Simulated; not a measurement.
# Se4Mg2Tl2, LC-ωPBE: a self-consistent calculation at fixed positions

Program: an electronic-structure code (development build), plane waves with its own PAW datasets. The cell is a known structure type with other elements put in, then strained and with its atoms displaced. It was generated, and needn't be a real material.

## Input

Lengths are in Å, energies in eV and positions fractional. Keys for the starting density, mixing and convergence are left out.

```yaml
crystal:
  lattice:
    - [3.935045, -0.019483, 0.019639]
    - [-0.020975, 4.300213, 0.020986]
    - [0.056379, 0.055964, 11.48387]
  atoms:
    - { symbol: Se, position: [0.017645, 0.459113, 0.273495] }
    - { symbol: Se, position: [0.520293, 0.459726, 0.785114] }
    - { symbol: Se, position: [0.00773, 0.500466, 0.734603] }
    - { symbol: Se, position: [0.508, 0.461693, 0.22533] }
    - { symbol: Mg, position: [0.995522, 0.001987, 0.001559] }
    - { symbol: Mg, position: [0.508629, 0.023402, 0.505668] }
    - { symbol: Tl, position: [0.533634, 0.463335, 0.012083] }
    - { symbol: Tl, position: [0.000589, 0.492727, 0.509549] }
kpoints:
  mp_grid: { grid: [4, 3, 1], shift: [0, 0, 0] }
magnetization:
  spin_polarized: false
scf:
  occupations: { method: fermi_dirac }
hamiltonian:
  pseudopotentials: { kind: paw }
  xc: lc_wpbe
basis:
  ecutwfc: 420
```

## Result

The hybrid ran on the mesh above. Its free energy and density were then corrected to a 5×4×2 mesh, by adding the change that a PBE run showed between the two meshes.

- Free energy: -48584.2615 eV per cell, -6073.0327 eV per atom (its zero depends on the PAW datasets)
- Valence electrons: 110
- k-points at the start of the run: 7
- Spin: not polarised

Electrons near each atom are the smooth valence density's integral over a sphere (radii in Å: Se 1.40, Mg 1.40, Tl 1.40). The spheres may overlap, only waves up to 11 Å⁻¹ are summed, and the values aren't ionic charges.

| Atom | Electrons |
|---|---|
| Se 1 | 15.91 |
| Se 2 | 15.88 |
| Se 3 | 15.90 |
| Se 4 | 16.00 |
| Mg 5 | 8.83 |
| Mg 6 | 8.80 |
| Tl 7 | 11.57 |
| Tl 8 | 11.48 |

Long-wave Fourier components of the smooth valence density, as its integral over the cell times exp(-iG·r), in electrons:

| h k l | d, Å | Re | Im |
|---|---|---|---|
| 0 0 1 | 11.483 | 2.00 | -0.04 |
| 0 0 2 | 5.742 | -15.0 | -0.56 |
| 0 1 0 | 4.300 | -53.1 | -13.4 |
| 0 1 1 | 4.040 | -4.42 | -1.24 |
| 0 1 -1 | 4.014 | 1.96 | -1.28 |
| 1 0 0 | 3.935 | 0.26 | 2.70 |
| 0 0 3 | 3.828 | -4.33 | 0.81 |
| 1 0 1 | 3.734 | -10.6 | 3.44 |
| 1 0 -1 | 3.711 | -7.50 | 1.20 |
| 0 1 2 | 3.458 | 43.8 | 3.78 |
| 0 1 -2 | 3.426 | 41.9 | 5.80 |
| 1 0 2 | 3.261 | -0.66 | 2.39 |
| 1 0 -2 | 3.231 | -0.83 | 1.72 |
| 1 -1 0 | 2.917 | -1.12 | -5.59 |

This state isn't known to be the ground state.
